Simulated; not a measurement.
# B16N15C, PBEsol: a self-consistent calculation at fixed positions

Program: an electronic-structure code (development build), plane waves with its own PAW datasets. The cell is a crystal's, with a point defect. It was generated, and needn't be a real material.

## Input

Lengths are in Å, energies in eV and positions fractional. Keys for the starting density, mixing and convergence are left out.

```yaml
crystal:
  lattice:
    - [-3.6234032, 3.6234032, 3.6234032]
    - [3.6234032, -3.6234032, 3.6234032]
    - [3.6234032, 3.6234032, -3.6234032]
  atoms:
    - { symbol: B, position: [0.0, 0.0, 0.0] }
    - { symbol: B, position: [0.0, 0.25, 0.75] }
    - { symbol: B, position: [0.0, 0.5, 0.5] }
    - { symbol: B, position: [0.0, 0.75, 0.25] }
    - { symbol: B, position: [0.25, 0.0, 0.75] }
    - { symbol: B, position: [0.25, 0.25, 0.5] }
    - { symbol: B, position: [0.25, 0.5, 0.25] }
    - { symbol: B, position: [0.25, 0.75, 0.0] }
    - { symbol: B, position: [0.5, 0.0, 0.5] }
    - { symbol: B, position: [0.5, 0.25, 0.25] }
    - { symbol: B, position: [0.5, 0.5, 0.0] }
    - { symbol: B, position: [0.5, 0.75, 0.75] }
    - { symbol: B, position: [0.75, 0.0, 0.25] }
    - { symbol: B, position: [0.75, 0.25, 0.0] }
    - { symbol: B, position: [0.75, 0.5, 0.75] }
    - { symbol: B, position: [0.75, 0.75, 0.5] }
    - { symbol: "N", position: [0.25, 0.25, 0.25] }
    - { symbol: "N", position: [0.25, 0.5, 0.0] }
    - { symbol: "N", position: [0.25, 0.75, 0.75] }
    - { symbol: "N", position: [0.25, 0.0, 0.5] }
    - { symbol: "N", position: [0.5, 0.25, 0.0] }
    - { symbol: "N", position: [0.5, 0.5, 0.75] }
    - { symbol: "N", position: [0.5, 0.75, 0.5] }
    - { symbol: "N", position: [0.5, 0.0, 0.25] }
    - { symbol: "N", position: [0.75, 0.25, 0.75] }
    - { symbol: "N", position: [0.75, 0.5, 0.5] }
    - { symbol: "N", position: [0.75, 0.75, 0.25] }
    - { symbol: "N", position: [0.75, 0.0, 0.0] }
    - { symbol: "N", position: [0.0, 0.25, 0.5] }
    - { symbol: "N", position: [0.0, 0.5, 0.25] }
    - { symbol: "N", position: [0.0, 0.75, 0.0] }
    - { symbol: C, position: [0.0, 0.0, 0.75], spin: 1.0 }
kpoints:
  mp_grid: { grid: [4, 4, 4], shift: [0.0, 0.0, 0.0] }
magnetization:
  spin_polarized: true
scf:
  occupations: { method: fermi_dirac }
hamiltonian:
  pseudopotentials: { kind: paw }
  xc: pbesol
basis:
  ecutwfc: 420
```

## Result

- Free energy: -8405.0533 eV per cell, -262.6579 eV per atom (its zero depends on the PAW datasets)
- Energy extrapolated to zero smearing: -8405.0055 eV per cell
- Valence electrons: 127
- k-points at the start of the run: 8
- Spin: collinear, with every site's spin moment under 0.01 μB

Electrons near each atom are the smooth valence density's integral over a sphere (radii in Å: B 1.15, N 1.02, C 1.06). The spheres may overlap, only waves up to 11 Å⁻¹ are summed, and the values aren't ionic charges.

| Atom | Electrons |
|---|---|
| B 1 | 4.26 |
| B 2 | 4.26 |
| B 3 | 4.25 |
| B 4 | 4.25 |
| B 5 | 4.26 |
| B 6 | 4.25 |
| B 7 | 4.25 |
| B 8 | 4.25 |
| B 9 | 4.25 |
| B 10 | 4.25 |
| B 11 | 4.25 |
| B 12 | 4.25 |
| B 13 | 4.25 |
| B 14 | 4.25 |
| B 15 | 4.25 |
| B 16 | 4.26 |
| N 17 | 5.45 |
| N 18 | 5.45 |
| N 19 | 5.45 |
| N 20 | 5.45 |
| N 21 | 5.45 |
| N 22 | 5.46 |
| N 23 | 5.45 |
| N 24 | 5.46 |
| N 25 | 5.45 |
| N 26 | 5.45 |
| N 27 | 5.45 |
| N 28 | 5.45 |
| N 29 | 5.45 |
| N 30 | 5.46 |
| N 31 | 5.45 |
| C 32 | 4.63 |

Long-wave Fourier components of the smooth valence density, as its integral over the cell times exp(-iG·r), in electrons:

| h k l | d, Å | Re | Im |
|---|---|---|---|
| 0 0 1 | 5.124 | 0.00 | -0.86 |
| 0 1 0 | 5.124 | -0.86 | 0.00 |
| 0 1 -1 | 5.124 | 0.00 | 0.86 |
| 1 0 0 | 5.124 | -0.86 | 0.00 |
| 1 0 -1 | 5.124 | 0.00 | 0.86 |
| 1 -1 0 | 5.124 | -0.86 | 0.00 |
| 1 1 -1 | 3.623 | 0.00 | 0.86 |
| 1 -1 1 | 3.623 | 0.00 | -0.86 |
| 1 -1 -1 | 3.623 | 0.00 | 0.86 |
| 1 0 -2 | 2.958 | 0.85 | 0.03 |
| 1 -2 0 | 2.958 | -0.85 | -0.03 |
| 2 -1 -1 | 2.958 | 0.03 | 0.85 |
| 0 1 1 | 2.958 | 0.03 | -0.85 |
| 0 1 -2 | 2.958 | 0.85 | 0.03 |

This state isn't known to be the ground state.
